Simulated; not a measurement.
# Zn2As2Ba2, r2SCANh: a self-consistent calculation at fixed positions

Program: an electronic-structure code (development build), plane waves with its own PAW datasets. The cell is a known structure type with other elements put in, then strained and with its atoms displaced. It was generated, and needn't be a real material.

## Input

Lengths are in Å, energies in eV and positions fractional. Keys for the starting density, mixing and convergence are left out.

```yaml
crystal:
  lattice:
    - [4.711897, 0.017138, 0.050556]
    - [-2.341106, 4.047385, -0.014399]
    - [0.102376, 0.025437, 9.72997]
  atoms:
    - { symbol: Zn, position: [0.292804, 0.657592, 0.768574] }
    - { symbol: Zn, position: [0.575828, 0.324717, 0.254259] }
    - { symbol: As, position: [0.295881, 0.665324, 0.240185] }
    - { symbol: As, position: [0.665956, 0.313122, 0.748239] }
    - { symbol: Ba, position: [0.028427, 0.982752, 0.996665] }
    - { symbol: Ba, position: [0.021108, 0.029819, 0.509038] }
kpoints:
  mp_grid: { grid: [3, 3, 1], shift: [0, 0, 0] }
magnetization:
  spin_polarized: false
scf:
  occupations: { method: fermi_dirac }
hamiltonian:
  pseudopotentials: { kind: paw }
  xc: r2scanh
basis:
  ecutwfc: 500
```

## Result

The hybrid ran on the mesh above. Its free energy and density were then corrected to a 5×5×2 mesh, by adding the change that an r2SCAN run showed between the two meshes.

- Free energy: -28311.7299 eV per cell, -4718.6216 eV per atom (its zero depends on the PAW datasets)
- Valence electrons: 74
- k-points at the start of the run: 5
- Spin: not polarised

Electrons near each atom are the smooth valence density's integral over a sphere (radii in Å: Zn 1.40, As 1.40, Ba 1.40). The spheres may overlap, only waves up to 11 Å⁻¹ are summed, and the values aren't ionic charges.

| Atom | Electrons |
|---|---|
| Zn 1 | 11.11 |
| Zn 2 | 11.10 |
| As 3 | 13.97 |
| As 4 | 13.99 |
| Ba 5 | 7.35 |
| Ba 6 | 7.32 |

Long-wave Fourier components of the smooth valence density, as its integral over the cell times exp(-iG·r), in electrons:

| h k l | d, Å | Re | Im |
|---|---|---|---|
| 0 0 1 | 9.728 | 1.80 | 0.65 |
| 0 0 2 | 4.864 | -33.3 | 0.68 |
| 1 0 0 | 4.087 | -10.2 | -7.69 |
| 1 -1 0 | 4.061 | -11.6 | -4.39 |
| 0 1 0 | 4.056 | -10.0 | -1.67 |
| 1 0 1 | 3.796 | -7.91 | 1.48 |
| 1 -1 1 | 3.769 | -0.07 | -4.72 |
| 0 1 1 | 3.750 | 3.67 | 4.20 |
| 1 0 -1 | 3.740 | 7.38 | -5.91 |
| 0 1 -1 | 3.737 | -5.12 | 2.43 |
| 1 -1 -1 | 3.727 | -2.51 | 4.95 |
| 0 0 3 | 3.243 | -3.82 | 1.23 |
| 1 0 2 | 3.162 | 26.2 | 3.17 |
| 1 -1 2 | 3.142 | 25.8 | 1.64 |

This state isn't known to be the ground state.
